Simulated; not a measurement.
# Ag2La2Sb4, PBE: a self-consistent calculation at fixed positions

Program: an electronic-structure code (development build), plane waves with its own PAW datasets. The cell is strained, with displaced atoms. It was generated, and needn't be a real material.

## Input

Lengths are in Å, energies in eV and positions fractional. Keys for the starting density, mixing and convergence are left out.

```yaml
crystal:
  lattice:
    - [4.528919, -0.097901, 0.174063]
    - [-0.097901, 4.357741, 0.092654]
    - [0.430746, 0.229287, 11.13987]
  atoms:
    - { symbol: Ag, position: [0.740824, 0.197232, 0.988638] }
    - { symbol: Ag, position: [0.278833, 0.763853, 0.969768] }
    - { symbol: La, position: [0.229692, 0.26369, 0.772933] }
    - { symbol: La, position: [0.761579, 0.725804, 0.23796] }
    - { symbol: Sb, position: [0.29612, 0.235843, 0.305074] }
    - { symbol: Sb, position: [0.739004, 0.731348, 0.683315] }
    - { symbol: Sb, position: [0.763845, 0.191714, 0.50241] }
    - { symbol: Sb, position: [0.212551, 0.762471, 0.496203] }
kpoints:
  mp_grid: { grid: [4, 4, 2], shift: [0.0, 0.0, 0.0] }
magnetization:
  spin_polarized: false
scf:
  occupations: { method: fermi_dirac, width: 0.024 }
  lower_state_search: "off"
hamiltonian:
  pseudopotentials: { kind: paw }
  xc: pbe
basis:
  ecutwfc: 420
```

## Result

- Free energy: -53619.6790 eV per cell, -6702.4599 eV per atom (its zero depends on the PAW datasets)
- Energy extrapolated to zero smearing: -53619.6735 eV per cell
- Valence electrons: 120
- k-points at the start of the run: 20
- Spin: not polarised

Electrons near each atom are the smooth valence density's integral over a sphere (radii in Å: Ag 1.40, La 1.40, Sb 1.40). The spheres may overlap, only waves up to 11 Å⁻¹ are summed, and the values aren't ionic charges.

| Atom | Electrons |
|---|---|
| Ag 1 | 17.96 |
| Ag 2 | 17.98 |
| La 3 | 8.22 |
| La 4 | 8.21 |
| Sb 5 | 13.26 |
| Sb 6 | 13.27 |
| Sb 7 | 13.18 |
| Sb 8 | 13.18 |

Long-wave Fourier components of the smooth valence density, as its integral over the cell times exp(-iG·r), in electrons:

| h k l | d, Å | Re | Im |
|---|---|---|---|
| 0 0 1 | 11.107 | -0.64 | 4.20 |
| 0 0 2 | 5.553 | 23.6 | 8.57 |
| 1 0 0 | 4.515 | -2.85 | 0.97 |
| 0 1 0 | 4.351 | 9.44 | 1.39 |
| 1 0 1 | 4.302 | -12.2 | 0.90 |
| 0 1 1 | 4.114 | -8.38 | -2.40 |
| 1 0 -1 | 4.073 | 1.29 | -3.08 |
| 0 1 -1 | 3.992 | 11.4 | -0.23 |
| 0 0 3 | 3.702 | 21.0 | 13.0 |
| 1 0 2 | 3.646 | 21.9 | -0.30 |
| 0 1 2 | 3.502 | 23.0 | 3.86 |
| 1 0 -2 | 3.376 | -17.1 | 3.86 |
| 0 1 -2 | 3.354 | -0.36 | -1.06 |
| 1 -1 0 | 3.209 | -16.5 | 2.05 |

This state isn't known to be the ground state.
